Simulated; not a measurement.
# O16Rb7PbLi4V4, r2SCAN: a self-consistent calculation at fixed positions

Program: an electronic-structure code (development build), plane waves with its own PAW datasets. The cell is a crystal's, with a point defect. It was generated, and needn't be a real material.

## Input

Lengths are in Å, energies in eV and positions fractional. Keys for the starting density, mixing and convergence are left out.

```yaml
crystal:
  lattice:
    - [6.097578, 0.234366, 8.034166]
    - [2.797798, -5.809908, 0.013162]
    - [5.861261, 0.151327, -7.859036]
  atoms:
    - { symbol: O, position: [0.199327, 0.292672, 0.919256] }
    - { symbol: O, position: [0.697009, 0.292394, 0.417477] }
    - { symbol: O, position: [0.33102, 0.708856, 0.548937] }
    - { symbol: O, position: [0.831464, 0.708133, 0.051329] }
    - { symbol: O, position: [0.435716, 0.290881, 0.154526] }
    - { symbol: O, position: [0.933491, 0.289853, 0.653615] }
    - { symbol: O, position: [0.095427, 0.710968, 0.313286] }
    - { symbol: O, position: [0.596054, 0.715978, 0.812487] }
    - { symbol: Rb, position: [0.172033, 0.203375, 0.222096] }
    - { symbol: Rb, position: [0.668201, 0.214712, 0.718147] }
    - { symbol: Rb, position: [0.024809, 0.788063, 0.578624] }
    - { symbol: Pb, position: [0.526318, 0.789045, 0.075923] }
    - { symbol: O, position: [0.477597, 0.271533, 0.893636] }
    - { symbol: O, position: [0.977404, 0.267382, 0.388759] }
    - { symbol: O, position: [0.36264, 0.728619, 0.271466] }
    - { symbol: O, position: [0.862087, 0.731368, 0.772565] }
    - { symbol: Li, position: [0.482742, 0.393591, 0.313249] }
    - { symbol: Li, position: [0.983217, 0.396514, 0.813956] }
    - { symbol: Li, position: [0.439191, 0.596919, 0.765015] }
    - { symbol: Li, position: [0.936556, 0.598135, 0.265258] }
    - { symbol: O, position: [0.295146, 0.671813, 0.869715] }
    - { symbol: O, position: [0.793875, 0.675021, 0.369152] }
    - { symbol: O, position: [0.377594, 0.335775, 0.452932] }
    - { symbol: O, position: [0.88394, 0.331651, 0.955526] }
    - { symbol: Rb, position: [0.262723, 0.131396, 0.667395] }
    - { symbol: Rb, position: [0.763881, 0.126078, 0.172553] }
    - { symbol: Rb, position: [0.076299, 0.879276, 0.984205] }
    - { symbol: Rb, position: [0.581566, 0.870664, 0.484185] }
    - { symbol: V, position: [0.343307, 0.386809, 0.956131] }
    - { symbol: V, position: [0.846127, 0.38818, 0.459058] }
    - { symbol: V, position: [0.294261, 0.610761, 0.400681] }
    - { symbol: V, position: [0.792062, 0.618841, 0.899526] }
kpoints:
  mp_grid: { grid: [2, 3, 2], shift: [0.5, 0.0, 0.0] }
magnetization:
  spin_polarized: false
scf:
  occupations: { method: fermi_dirac }
  lower_state_search: "off"
hamiltonian:
  pseudopotentials: { kind: paw }
  xc: r2scan
basis:
  ecutwfc: 500
```

## Result

- Free energy: -56484.5681 eV per cell, -1765.1428 eV per atom (its zero depends on the PAW datasets)
- Energy extrapolated to zero smearing: -56484.4769 eV per cell
- Valence electrons: 237
- k-points at the start of the run: 6
- Spin: not polarised

Electrons near each atom are the smooth valence density's integral over a sphere (radii in Å: O 0.95, Rb 1.40, Pb 1.40, Li 1.40, V 1.40). The spheres may overlap, only waves up to 11 Å⁻¹ are summed, and the values aren't ionic charges.

| Atom | Electrons |
|---|---|
| O 1 | 5.74 |
| O 2 | 5.69 |
| O 3 | 5.73 |
| O 4 | 5.72 |
| O 5 | 5.68 |
| O 6 | 5.71 |
| O 7 | 5.66 |
| O 8 | 5.67 |
| Rb 9 | 7.47 |
| Rb 10 | 7.47 |
| Rb 11 | 7.47 |
| Pb 12 | 11.75 |
| O 13 | 5.71 |
| O 14 | 5.68 |
| O 15 | 5.71 |
| O 16 | 5.73 |
| Li 17 | 3.78 |
| Li 18 | 3.71 |
| Li 19 | 3.58 |
| Li 20 | 3.64 |
| O 21 | 5.73 |
| O 22 | 5.72 |
| O 23 | 5.80 |
| O 24 | 5.73 |
| Rb 25 | 7.46 |
| Rb 26 | 7.47 |
| Rb 27 | 7.46 |
| Rb 28 | 7.46 |
| V 29 | 14.73 |
| V 30 | 14.49 |
| V 31 | 14.83 |
| V 32 | 14.65 |

Long-wave Fourier components of the smooth valence density, as its integral over the cell times exp(-iG·r), in electrons:

| h k l | d, Å | Re | Im |
|---|---|---|---|
| 1 0 0 | 9.142 | -4.62 | 0.88 |
| 0 0 1 | 8.883 | 3.91 | -2.43 |
| 1 0 -1 | 7.944 | -3.73 | -2.72 |
| 1 1 0 | 5.937 | -2.14 | -3.62 |
| 0 1 1 | 5.904 | 3.23 | 3.11 |
| 0 1 0 | 5.897 | -39.2 | 4.38 |
| 1 0 1 | 5.469 | -17.7 | 2.33 |
| 1 1 1 | 5.192 | -18.1 | -3.62 |
| 2 0 -1 | 4.825 | 4.61 | 0.49 |
| 1 -1 -1 | 4.755 | 23.8 | -15.8 |
| 1 1 -1 | 4.715 | -26.2 | 16.2 |
| 1 0 -2 | 4.710 | -3.38 | -3.21 |
| 2 0 0 | 4.571 | -16.5 | 40.9 |
| 0 0 2 | 4.441 | 22.2 | 38.8 |

This state isn't known to be the ground state.
